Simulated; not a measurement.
# Ge2F4C6, r2SCAN: a self-consistent calculation at fixed positions

Program: an electronic-structure code (development build), plane waves with its own PAW datasets. The cell is a known structure type with other elements put in, at an estimated volume. It was generated, and needn't be a real material.

## Input

Lengths are in Å, energies in eV and positions fractional. Keys for the starting density, mixing and convergence are left out.

```yaml
crystal:
  lattice:
    - [4.328457, 3.675446, 0.0]
    - [4.328457, -3.675446, 0.0]
    - [0.653126, 0.0, -4.84783]
  atoms:
    - { symbol: Ge, position: [0.23788, 0.23788, 0.38996] }
    - { symbol: Ge, position: [0.76212, 0.76212, 0.61004] }
    - { symbol: F, position: [0.79381, 0.40925, 0.16995] }
    - { symbol: F, position: [0.59075, 0.20619, 0.83005] }
    - { symbol: F, position: [0.20619, 0.59075, 0.83005] }
    - { symbol: F, position: [0.40925, 0.79381, 0.16995] }
    - { symbol: C, position: [0.1071, 0.1071, 0.1751] }
    - { symbol: C, position: [0.8929, 0.8929, 0.8249] }
    - { symbol: C, position: [0.89744, 0.2079, 0.0866] }
    - { symbol: C, position: [0.7921, 0.10256, 0.9134] }
    - { symbol: C, position: [0.10256, 0.7921, 0.9134] }
    - { symbol: C, position: [0.2079, 0.89744, 0.0866] }
kpoints:
  mp_grid: { grid: [3, 3, 4], shift: [0.0, 0.0, 0.5] }
magnetization:
  spin_polarized: false
scf:
  occupations: { method: fermi_dirac }
  lower_state_search: "off"
hamiltonian:
  pseudopotentials: { kind: paw }
  xc: r2scan
basis:
  ecutwfc: 500
```

## Result

- Free energy: -13341.6280 eV per cell, -1111.8023 eV per atom (its zero depends on the PAW datasets)
- Energy extrapolated to zero smearing: -13341.5639 eV per cell
- Valence electrons: 80
- k-points at the start of the run: 12
- Spin: not polarised

Electrons near each atom are the smooth valence density's integral over a sphere (radii in Å: Ge 1.40, F 0.96, C 1.06). The spheres may overlap, only waves up to 11 Å⁻¹ are summed, and the values aren't ionic charges.

| Atom | Electrons |
|---|---|
| Ge 1 | 13.33 |
| Ge 2 | 13.33 |
| F 3 | 6.94 |
| F 4 | 6.94 |
| F 5 | 6.94 |
| F 6 | 6.94 |
| C 7 | 5.26 |
| C 8 | 5.26 |
| C 9 | 5.62 |
| C 10 | 5.62 |
| C 11 | 5.62 |
| C 12 | 5.62 |

Long-wave Fourier components of the smooth valence density, as its integral over the cell times exp(-iG·r), in electrons:

| h k l | d, Å | Re | Im |
|---|---|---|---|
| 0 1 0 | 5.582 | 6.84 | 0.00 |
| 1 0 0 | 5.582 | 6.84 | 0.00 |
| 0 0 1 | 4.848 | 7.62 | 0.00 |
| 1 1 0 | 4.290 | -4.51 | 0.00 |
| 0 1 1 | 3.829 | -10.8 | 0.00 |
| 1 0 1 | 3.829 | -10.8 | 0.00 |
| 1 -1 0 | 3.675 | 6.11 | 0.00 |
| 0 1 -1 | 3.512 | 15.3 | 0.00 |
| 1 0 -1 | 3.512 | 15.3 | 0.00 |
| 1 1 1 | 3.449 | -2.64 | 0.00 |
| 1 1 -1 | 3.019 | 51.3 | 0.00 |
| 1 -1 1 | 2.929 | -22.8 | 0.00 |
| 1 -1 -1 | 2.929 | -22.8 | 0.00 |
| 0 2 0 | 2.791 | -24.1 | 0.00 |

This state isn't known to be the ground state.
